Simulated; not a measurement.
# B4COCl6, a composed functional: a self-consistent calculation at fixed positions

Program: an electronic-structure code (development build), plane waves with its own PAW datasets. The cell is strained, with displaced atoms. It was generated, and needn't be a real material.

## Input

Lengths are in Å, energies in eV and positions fractional. Keys for the starting density, mixing and convergence are left out.

```yaml
crystal:
  lattice:
    - [5.584187, 3.225415, 2.719929]
    - [-5.499144, 3.323338, 2.407788]
    - [0.127325, -6.578857, 2.602177]
  atoms:
    - { symbol: B, position: [0.282181, 0.273872, 0.264472] }
    - { symbol: B, position: [0.316735, 0.302219, 0.075541] }
    - { symbol: B, position: [0.049255, 0.304111, 0.303547] }
    - { symbol: B, position: [0.310119, 0.076441, 0.323313] }
    - { symbol: C, position: [0.50618, 0.499522, 0.503454] }
    - { symbol: O, position: [0.650389, 0.655644, 0.643979] }
    - { symbol: Cl, position: [0.107992, 0.128509, 0.794111] }
    - { symbol: Cl, position: [0.795729, 0.123702, 0.121398] }
    - { symbol: Cl, position: [0.120485, 0.808489, 0.129758] }
    - { symbol: Cl, position: [0.541178, 0.543009, 0.083539] }
    - { symbol: Cl, position: [0.079584, 0.539102, 0.545155] }
    - { symbol: Cl, position: [0.543259, 0.077083, 0.532115] }
kpoints:
  mp_grid: { grid: [3, 3, 3], shift: [0.5, 0.0, 0.5] }
magnetization:
  spin_polarized: false
scf:
  occupations: { method: fermi_dirac }
  lower_state_search: "off"
hamiltonian:
  pseudopotentials: { kind: paw }
  xc: { exchange: rpw86, correlation: none }
basis:
  ecutwfc: 420
```

## Result

- Free energy: -7897.6455 eV per cell, -658.1371 eV per atom (its zero depends on the PAW datasets)
- Energy extrapolated to zero smearing: -7897.6455 eV per cell
- Valence electrons: 64
- k-points at the start of the run: 14
- Spin: not polarised

Electrons near each atom are the smooth valence density's integral over a sphere (radii in Å: B 1.15, C 1.06, O 0.95, Cl 1.28). The spheres may overlap, only waves up to 11 Å⁻¹ are summed, and the values aren't ionic charges.

| Atom | Electrons |
|---|---|
| B 1 | 3.72 |
| B 2 | 3.20 |
| B 3 | 3.28 |
| B 4 | 3.31 |
| C 5 | 4.81 |
| O 6 | 5.94 |
| Cl 7 | 6.25 |
| Cl 8 | 6.38 |
| Cl 9 | 6.35 |
| Cl 10 | 6.21 |
| Cl 11 | 6.26 |
| Cl 12 | 6.23 |

Long-wave Fourier components of the smooth valence density, as its integral over the cell times exp(-iG·r), in electrons:

| h k l | d, Å | Re | Im |
|---|---|---|---|
| 1 0 0 | 6.147 | -2.30 | -4.78 |
| 0 0 1 | 6.098 | -3.09 | -6.27 |
| 0 1 0 | 5.898 | -2.04 | -5.92 |
| 0 1 -1 | 5.691 | 8.68 | 0.03 |
| 1 0 -1 | 5.606 | 8.84 | -0.94 |
| 1 -1 0 | 5.535 | 8.87 | 0.48 |
| 1 -1 1 | 4.214 | 6.27 | 3.95 |
| 1 1 -1 | 4.139 | 7.56 | 4.20 |
| 1 -1 -1 | 3.992 | 8.39 | -3.58 |
| 1 0 1 | 3.654 | 1.16 | -0.76 |
| 1 1 0 | 3.586 | 1.24 | -1.79 |
| 0 1 1 | 3.526 | 0.88 | -2.21 |
| 0 1 -2 | 3.395 | -14.0 | -1.53 |
| 2 -1 0 | 3.343 | -14.1 | 1.55 |

This state isn't known to be the ground state.
